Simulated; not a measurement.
# Se2Na2Cu2, LDA with spin-orbit coupling: a self-consistent calculation at fixed positions

Program: an electronic-structure code (development build), plane waves with its own PAW datasets. The cell is strained, with displaced atoms. It was generated, and needn't be a real material.

## Input

Lengths are in Å, energies in eV and positions fractional. Keys for the starting density, mixing and convergence are left out.

```yaml
crystal:
  lattice:
    - [4.125014, -0.009154, 0.003379]
    - [-0.009154, 4.089792, -0.006579]
    - [0.00562, -0.010944, 6.832549]
  atoms:
    - { symbol: Se, position: [0.229475, 0.260633, 0.710238] }
    - { symbol: Se, position: [0.762255, 0.724177, 0.264969] }
    - { symbol: Na, position: [0.255945, 0.242997, 0.123985] }
    - { symbol: Na, position: [0.741916, 0.765307, 0.841846] }
    - { symbol: Cu, position: [0.747053, 0.223612, 0.492641], spin: 1, spin_axis: [0.00082, -0.0016, 1.0] }
    - { symbol: Cu, position: [0.275676, 0.773892, 0.509004], spin: 1, spin_axis: [0.00082, -0.0016, 1.0] }
kpoints:
  mp_grid: { grid: [5, 5, 3], shift: [0.5, 0.5, 0.0] }
magnetization:
  noncollinear: true
  spin_orbit: true
scf:
  occupations: { method: fermi_dirac }
hamiltonian:
  pseudopotentials: { kind: paw_fr }
  xc: lda
basis:
  ecutwfc: 420
```

## Result

- Free energy: -26815.5725 eV per cell, -4469.2621 eV per atom (its zero depends on the PAW datasets)
- Energy extrapolated to zero smearing: -26815.5720 eV per cell
- Valence electrons: 88
- k-points at the start of the run: 75
- Spin: spinor wavefunctions, with every site's spin moment under 0.01 μB

Electrons near each atom are the smooth valence density's integral over a sphere (radii in Å: Se 1.40, Na 1.40, Cu 1.40). The spheres may overlap, only waves up to 11 Å⁻¹ are summed, and the values aren't ionic charges.

| Atom | Electrons |
|---|---|
| Se 1 | 15.14 |
| Se 2 | 15.07 |
| Na 3 | 8.32 |
| Na 4 | 8.34 |
| Cu 5 | 18.50 |
| Cu 6 | 18.50 |

Long-wave Fourier components of the smooth valence density, as the integral over the cell of the density times exp(-iG·r), in electrons:

| h k l | d, Å | Re | Im |
|---|---|---|---|
| 0 0 1 | 6.832 | -30.5 | 0.89 |
| 1 0 0 | 4.125 | -0.94 | 0.29 |
| 0 1 0 | 4.090 | 3.24 | -0.11 |
| 1 0 1 | 3.534 | 16.1 | 0.76 |
| 1 0 -1 | 3.529 | -12.2 | 0.09 |
| 0 1 -1 | 3.514 | -14.9 | -0.90 |
| 0 1 1 | 3.504 | 6.97 | 2.14 |
| 0 0 2 | 3.416 | 5.79 | -4.41 |
| 1 -1 0 | 2.911 | 5.28 | 2.26 |
| 1 1 0 | 2.898 | -6.56 | -3.10 |
| 1 -1 1 | 2.681 | 26.7 | -1.80 |
| 1 -1 -1 | 2.675 | 37.3 | -2.80 |
| 1 1 -1 | 2.669 | -31.0 | 2.54 |
| 1 1 1 | 2.667 | -31.3 | 1.56 |

This state isn't known to be the ground state.
